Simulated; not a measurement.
# Tb4Ge8Ir4, PBE: a self-consistent calculation at fixed positions

Program: an electronic-structure code (development build), plane waves with its own PAW datasets. The cell is a known structure type with other elements put in, then strained and with its atoms displaced. It was generated, and needn't be a real material.

## Input

Lengths are in Å, energies in eV and positions fractional. Keys for the starting density, mixing and convergence are left out.

```yaml
crystal:
  lattice:
    - [-0.136911, -0.212759, 9.127919]
    - [4.359326, -0.001533, -0.065877]
    - [2.245231, 8.149842, -4.789677]
  atoms:
    - { symbol: Tb, position: [0.245281, 0.979384, 6.0e-05] }
    - { symbol: Tb, position: [0.763416, 0.997323, 0.011515] }
    - { symbol: Ge, position: [0.089443, 0.40249, 0.187265] }
    - { symbol: Ge, position: [0.909907, 0.575886, 0.828869] }
    - { symbol: Ge, position: [0.591514, 0.422862, 0.154417] }
    - { symbol: Ge, position: [0.423596, 0.566023, 0.851972] }
    - { symbol: Tb, position: [0.724436, 0.780611, 0.434825] }
    - { symbol: Tb, position: [0.277595, 0.20046, 0.565212] }
    - { symbol: Ge, position: [0.623203, 0.21177, 0.579497] }
    - { symbol: Ge, position: [0.031269, 0.805731, 0.40843] }
    - { symbol: Ge, position: [0.376902, 0.786702, 0.411387] }
    - { symbol: Ge, position: [0.95693, 0.188888, 0.588709] }
    - { symbol: Ir, position: [0.374576, 0.360084, 0.285411] }
    - { symbol: Ir, position: [0.091785, 0.623785, 0.716928] }
    - { symbol: Ir, position: [0.622614, 0.657953, 0.723778] }
    - { symbol: Ir, position: [0.917178, 0.361981, 0.28971] }
kpoints:
  mp_grid: { grid: [3, 4, 3], shift: [0.5, 0.5, 0.0] }
magnetization:
  spin_polarized: false
scf:
  occupations: { method: fermi_dirac }
  lower_state_search: "off"
hamiltonian:
  pseudopotentials: { kind: paw }
  xc: pbe
basis:
  ecutwfc: 420
```

## Result

- Free energy: -121865.8856 eV per cell, -7616.6179 eV per atom (its zero depends on the PAW datasets)
- Energy extrapolated to zero smearing: -121864.2077 eV per cell
- Valence electrons: 256
- k-points at the start of the run: 18
- Spin: not polarised

Electrons near each atom are the smooth valence density's integral over a sphere (radii in Å: Tb 1.40, Ge 1.40, Ir 1.40). The spheres may overlap, only waves up to 11 Å⁻¹ are summed, and the values aren't ionic charges.

| Atom | Electrons |
|---|---|
| Tb 1 | 16.74 |
| Tb 2 | 16.78 |
| Ge 3 | 13.48 |
| Ge 4 | 13.23 |
| Ge 5 | 12.99 |
| Ge 6 | 13.00 |
| Tb 7 | 17.01 |
| Tb 8 | 17.00 |
| Ge 9 | 13.15 |
| Ge 10 | 13.32 |
| Ge 11 | 13.20 |
| Ge 12 | 13.23 |
| Ir 13 | 16.24 |
| Ir 14 | 16.18 |
| Ir 15 | 16.15 |
| Ir 16 | 16.37 |

Long-wave Fourier components of the smooth valence density, as its integral over the cell times exp(-iG·r), in electrons:

| h k l | d, Å | Re | Im |
|---|---|---|---|
| 1 0 -1 | 8.096 | 1.64 | 1.78 |
| 0 0 1 | 8.037 | -28.7 | -2.66 |
| 1 0 0 | 7.774 | 6.85 | 1.11 |
| 1 0 -2 | 4.718 | -11.2 | 1.52 |
| 2 0 -1 | 4.559 | -29.8 | -1.02 |
| 1 0 1 | 4.527 | -8.18 | -0.93 |
| 0 1 0 | 4.208 | -23.5 | 0.76 |
| 0 1 1 | 4.204 | -26.6 | 2.17 |
| 2 0 -2 | 4.048 | -1.00 | -0.45 |
| 0 0 2 | 4.019 | 0.70 | 2.75 |
| 1 -1 -1 | 3.979 | -11.4 | 0.60 |
| 2 0 0 | 3.887 | -1.77 | 1.66 |
| 1 1 0 | 3.886 | -9.09 | -2.32 |
| 1 -1 -2 | 3.593 | 9.88 | -6.05 |

This state isn't known to be the ground state.
